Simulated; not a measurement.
# Sr2Yb2Ge2, a composed functional +U: a self-consistent calculation at fixed positions

Program: an electronic-structure code (development build), plane waves with its own PAW datasets. The cell is a known structure type with other elements put in, at an estimated volume. It was generated, and needn't be a real material.

## Input

Lengths are in Å, energies in eV and positions fractional. Keys for the starting density, mixing and convergence are left out.

```yaml
crystal:
  lattice:
    - [0.0, 4.29892881, 0.0]
    - [5.84000199, -2.14946391, 0.0]
    - [-1.33045444, 2.14946391, -5.85998779]
  atoms:
    - { symbol: Sr, position: [0.19929, 0.80653, 0.40795] }
    - { symbol: Sr, position: [0.80071, 0.19347, 0.59205] }
    - { symbol: Yb, position: [0.4405, 0.65864, 0.77764] }
    - { symbol: Yb, position: [0.5595, 0.34136, 0.22236] }
    - { symbol: Ge, position: [0.15497, 0.11527, 0.80533] }
    - { symbol: Ge, position: [0.84503, 0.88473, 0.19467] }
kpoints:
  mp_grid: { grid: [5, 3, 3], shift: [0.0, 0.0, 0.5] }
magnetization:
  spin_polarized: false
scf:
  occupations: { method: fermi_dirac }
hamiltonian:
  pseudopotentials: { kind: paw }
  xc: { exchange: r2scan, correlation: pbesol }
  hubbard: { projectors: atomic, sites: [{ species: Yb, l: f, u_eff: 3.46 }] }
basis:
  ecutwfc: 500
```

## Result

- Free energy: -43371.5980 eV per cell, -7228.5997 eV per atom (its zero depends on the PAW datasets)
- Energy extrapolated to zero smearing: -43371.5507 eV per cell
- Valence electrons: 96
- k-points at the start of the run: 23
- Spin: not polarised

Electrons near each atom are the smooth valence density's integral over a sphere (radii in Å: Sr 1.40, Yb 1.40, Ge 1.40). The spheres may overlap, only waves up to 11 Å⁻¹ are summed, and the values aren't ionic charges.

| Atom | Electrons |
|---|---|
| Sr 1 | 8.51 |
| Sr 2 | 8.51 |
| Yb 3 | 22.09 |
| Yb 4 | 22.09 |
| Ge 5 | 13.21 |
| Ge 6 | 13.21 |

Eigenvalues of the Hubbard occupation matrices (for one spin):

- Yb 3 4f: 0.98 0.99 0.99 0.99 0.99 1.00 1.00
- Yb 4 4f: 0.98 0.99 0.99 0.99 0.99 1.00 1.00

Long-wave Fourier components of the smooth valence density, as its integral over the cell times exp(-iG·r), in electrons:

| h k l | d, Å | Re | Im |
|---|---|---|---|
| 0 0 1 | 5.860 | 2.77 | 0.00 |
| 0 1 0 | 5.695 | 1.30 | 0.00 |
| 0 1 -1 | 4.628 | 9.39 | 0.00 |
| 1 0 0 | 3.899 | -18.7 | 0.00 |
| 1 -1 1 | 3.899 | -18.7 | 0.00 |
| 1 0 1 | 3.716 | 19.5 | 0.00 |
| 1 -1 0 | 3.716 | 19.5 | 0.00 |
| 0 1 1 | 3.696 | -12.0 | 0.00 |
| 0 0 2 | 2.930 | -41.7 | 0.00 |
| 1 -1 2 | 2.919 | -26.0 | 0.00 |
| 1 0 -1 | 2.919 | -26.0 | 0.00 |
| 0 1 -2 | 2.877 | 15.2 | 0.00 |
| 1 1 0 | 2.877 | 32.5 | 0.00 |
| 1 -2 1 | 2.877 | 32.5 | 0.00 |

This state isn't known to be the ground state.
